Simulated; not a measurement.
# Pd4As8, r2SCAN: a self-consistent calculation at fixed positions

Program: an electronic-structure code (development build), plane waves with its own PAW datasets. The cell matches entry 9012346 of the Crystallography Open Database, at 1.012 times its volume per atom.

## Input

Lengths are in Å, energies in eV and positions fractional. Keys for the starting density, mixing and convergence are left out.

```yaml
crystal:
  lattice:
    - [6.00238069, 0.0, 0.0]
    - [0.0, 6.00238069, 0.0]
    - [0.0, 0.0, 6.00238069]
  atoms:
    - { symbol: Pd, position: [0.0, 0.0, 0.0] }
    - { symbol: Pd, position: [0.5, 0.0, 0.5] }
    - { symbol: Pd, position: [0.5, 0.5, 0.0] }
    - { symbol: Pd, position: [0.0, 0.5, 0.5] }
    - { symbol: As, position: [0.38317, 0.38317, 0.38317] }
    - { symbol: As, position: [0.11683, 0.61683, 0.88317] }
    - { symbol: As, position: [0.88317, 0.11683, 0.61683] }
    - { symbol: As, position: [0.61683, 0.88317, 0.11683] }
    - { symbol: As, position: [0.61683, 0.61683, 0.61683] }
    - { symbol: As, position: [0.88317, 0.38317, 0.11683] }
    - { symbol: As, position: [0.11683, 0.88317, 0.38317] }
    - { symbol: As, position: [0.38317, 0.11683, 0.88317] }
kpoints:
  mp_grid: { grid: [3, 3, 3], shift: [0.5, 0.5, 0.5] }
magnetization:
  spin_polarized: false
scf:
  occupations: { method: fermi_dirac }
  lower_state_search: "off"
hamiltonian:
  pseudopotentials: { kind: paw }
  xc: r2scan
basis:
  ecutwfc: 500
```

## Result

- Free energy: -66863.8446 eV per cell, -5571.9870 eV per atom (its zero depends on the PAW datasets)
- Energy extrapolated to zero smearing: -66863.8094 eV per cell
- Valence electrons: 192
- k-points at the start of the run: 4
- Spin: not polarised

Electrons near each atom are the smooth valence density's integral over a sphere (radii in Å: Pd 1.40, As 1.40). The spheres may overlap, only waves up to 11 Å⁻¹ are summed, and the values aren't ionic charges.

| Atom | Electrons |
|---|---|
| Pd 1 | 17.60 |
| Pd 2 | 17.60 |
| Pd 3 | 17.60 |
| Pd 4 | 17.60 |
| As 5 | 14.19 |
| As 6 | 14.19 |
| As 7 | 14.19 |
| As 8 | 14.19 |
| As 9 | 14.19 |
| As 10 | 14.19 |
| As 11 | 14.19 |
| As 12 | 14.19 |

Long-wave Fourier components of the smooth valence density, as its integral over the cell times exp(-iG·r), in electrons:

| h k l | d, Å | Re | Im |
|---|---|---|---|
| 1 1 1 | 3.466 | 15.7 | 0.00 |
| 1 1 -1 | 3.466 | 15.7 | 0.00 |
| 1 -1 1 | 3.466 | 15.7 | 0.00 |
| 1 -1 -1 | 3.466 | 15.7 | 0.00 |
| 0 0 2 | 3.001 | 54.8 | 0.00 |
| 0 2 0 | 3.001 | 54.8 | 0.00 |
| 2 0 0 | 3.001 | 54.8 | 0.00 |
| 0 2 1 | 2.684 | 49.4 | 0.00 |
| 0 2 -1 | 2.684 | -49.4 | 0.00 |
| 1 0 2 | 2.684 | 49.4 | 0.00 |
| 1 0 -2 | 2.684 | -49.4 | 0.00 |
| 2 1 0 | 2.684 | 49.4 | 0.00 |
| 2 -1 0 | 2.684 | -49.4 | 0.00 |
| 1 1 2 | 2.450 | -34.1 | 0.00 |

This state isn't known to be the ground state.
